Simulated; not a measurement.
# CN3SOH4, r2SCAN: a self-consistent calculation at fixed positions

Program: an electronic-structure code (development build), plane waves with its own PAW datasets. The system is an isolated atom, molecule or cluster in a periodic box.

## Input

Lengths are in Å, energies in eV and positions fractional. Keys for the starting density, mixing and convergence are left out.

```yaml
crystal:
  lattice:
    - [9.929431, 0.0, 0.0]
    - [0.0, 10.625573, 0.0]
    - [0.0, 0.0, 13.447936]
  atoms:
    - { symbol: C, position: [0.47551122, 0.460594909, 0.457619335], spin: 1.0 }
    - { symbol: "N", position: [0.530382355, 0.481889749, 0.563744432] }
    - { symbol: "N", position: [0.434279849, 0.541207406, 0.613732538] }
    - { symbol: "N", position: [0.577220877, 0.401428056, 0.401408422] }
    - { symbol: S, position: [0.550636365, 0.366812581, 0.287295569] }
    - { symbol: O, position: [0.473487348, 0.546031112, 0.712704431] }
    - { symbol: H, position: [0.392597662, 0.405006543, 0.463022102] }
    - { symbol: H, position: [0.607402338, 0.543178529, 0.553029325] }
    - { symbol: H, position: [0.426358446, 0.633187419, 0.590366329] }
    - { symbol: H, position: [0.539130992, 0.61829064, 0.706245574] }
kpoints:
  mp_grid: { grid: [1, 1, 1], shift: [0.0, 0.0, 0.0] }
magnetization:
  spin_polarized: true
scf:
  occupations: { method: fermi_dirac }
hamiltonian:
  pseudopotentials: { kind: paw }
  xc: r2scan
basis:
  ecutwfc: 500
```

## Result

- Free energy: -2937.3421 eV per cell, -293.7342 eV per atom (its zero depends on the PAW datasets)
- Energy extrapolated to zero smearing: -2937.3341 eV per cell
- Valence electrons: 35
- k-points at the start of the run: 1
- Spin: collinear
- Total spin moment of the cell: about 1.0 μB

Electrons near each atom are the smooth valence density's integral over a sphere (radii in Å: C 1.06, N 1.02, S 1.32, O 0.95, H 0.66). The spheres may overlap, only waves up to 11 Å⁻¹ are summed, and the values aren't ionic charges. The spin moments are the program's own, from other spheres that don't overlap.

| Atom | Electrons | Spin moment, μB |
|---|---|---|
| C 1 | 4.48 | -0.01 |
| N 2 | 5.63 | 0.00 |
| N 3 | 5.82 | 0.00 |
| N 4 | 5.18 | 0.19 |
| S 5 | 5.64 | 0.18 |
| O 6 | 5.95 | 0.00 |
| H 7 | 0.96 | 0.00 |
| H 8 | 0.99 | 0.00 |
| H 9 | 0.97 | 0.00 |
| H 10 | 0.97 | 0.00 |

Long-wave Fourier components of the smooth valence density, as its integral over the cell times exp(-iG·r), in electrons:

| h k l | d, Å | Re | Im |
|---|---|---|---|
| 0 0 1 | 13.448 | -21.5 | 2.94 |
| 0 1 0 | 10.626 | -29.6 | -4.74 |
| 1 0 0 | 9.929 | -31.3 | 1.18 |
| 0 1 1 | 8.337 | 9.87 | -1.78 |
| 0 1 -1 | 8.337 | 27.6 | 7.66 |
| 1 0 1 | 7.988 | 23.5 | -3.73 |
| 1 0 -1 | 7.988 | 14.7 | 2.67 |
| 1 1 0 | 7.255 | 29.6 | 3.61 |
| 1 -1 0 | 7.255 | 23.5 | -4.32 |
| 0 0 2 | 6.724 | -0.19 | -3.27 |
| 1 1 1 | 6.385 | -13.8 | 1.29 |
| 1 1 -1 | 6.385 | -22.7 | -5.85 |
| 1 -1 1 | 6.385 | -26.4 | 8.58 |
| 1 -1 -1 | 6.385 | -3.97 | -3.03 |

This state isn't known to be the ground state.
